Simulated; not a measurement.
# Ca2Ti2O6, PBE +U: a self-consistent calculation at fixed positions

Program: an electronic-structure code (development build), plane waves with its own PAW datasets. The cell matches entry 1011211 of the Crystallography Open Database, at 1.010 times its volume per atom.

## Input

Lengths are in Å, energies in eV and positions fractional. Keys for the starting density, mixing and convergence are left out.

```yaml
crystal:
  lattice:
    - [3.80727783, 3.80727783, 0.0]
    - [3.80727783, -3.80727783, 0.0]
    - [0.0, 0.0, 3.80727783]
  atoms:
    - { symbol: Ca, position: [0.0, 0.0, 0.0] }
    - { symbol: Ca, position: [0.5, 0.5, 0.0] }
    - { symbol: Ti, position: [0.0, 0.5, 0.5] }
    - { symbol: Ti, position: [0.5, 0.0, 0.5] }
    - { symbol: O, position: [0.0, 0.5, 0.0] }
    - { symbol: O, position: [0.5, 0.0, 0.0] }
    - { symbol: O, position: [0.25, 0.75, 0.5] }
    - { symbol: O, position: [0.75, 0.25, 0.5] }
    - { symbol: O, position: [0.25, 0.25, 0.5] }
    - { symbol: O, position: [0.75, 0.75, 0.5] }
kpoints:
  mp_grid: { grid: [4, 4, 5], shift: [0.0, 0.0, 0.5] }
magnetization:
  spin_polarized: true
scf:
  occupations: { method: gaussian, width: 0.2199 }
hamiltonian:
  pseudopotentials: { kind: paw }
  xc: pbe
  hubbard:
    projectors: all-electron-ortho-atomic
    sites: [{ species: Ti, l: d, u_eff: 1.24 }]
basis:
  ecutwfc: 420
```

## Result

- Free energy: -12051.1874 eV per cell, -1205.1187 eV per atom (its zero depends on the PAW datasets)
- Energy extrapolated to zero smearing: -12051.1874 eV per cell
- Valence electrons: 80
- k-points at the start of the run: 18
- Spin: collinear, with every site's spin moment under 0.01 μB

Electrons near each atom are the smooth valence density's integral over a sphere (radii in Å: Ca 1.40, Ti 1.40, O 0.95). The spheres may overlap, only waves up to 11 Å⁻¹ are summed, and the values aren't ionic charges.

| Atom | Electrons |
|---|---|
| Ca 1 | 8.39 |
| Ca 2 | 8.39 |
| Ti 3 | 12.55 |
| Ti 4 | 12.55 |
| O 5 | 5.79 |
| O 6 | 5.79 |
| O 7 | 5.79 |
| O 8 | 5.79 |
| O 9 | 5.79 |
| O 10 | 5.79 |

Long-wave Fourier components of the smooth valence density, as its integral over the cell times exp(-iG·r), in electrons:

| h k l | d, Å | Re | Im |
|---|---|---|---|
| 0 0 1 | 3.807 | -13.7 | 0.00 |
| 1 1 0 | 3.807 | -13.7 | 0.00 |
| 1 -1 0 | 3.807 | -13.7 | 0.00 |
| 0 2 0 | 2.692 | 14.9 | 0.00 |
| 1 1 1 | 2.692 | 14.9 | 0.00 |
| 1 1 -1 | 2.692 | 14.9 | 0.00 |
| 1 -1 1 | 2.692 | 14.9 | 0.00 |
| 1 -1 -1 | 2.692 | 14.9 | 0.00 |
| 2 0 0 | 2.692 | 14.9 | 0.00 |
| 0 2 1 | 2.198 | 18.2 | 0.00 |
| 0 2 -1 | 2.198 | 18.2 | 0.00 |
| 2 0 1 | 2.198 | 18.2 | 0.00 |
| 2 0 -1 | 2.198 | 18.2 | 0.00 |
| 0 0 2 | 1.904 | 32.6 | 0.00 |

This state isn't known to be the ground state.
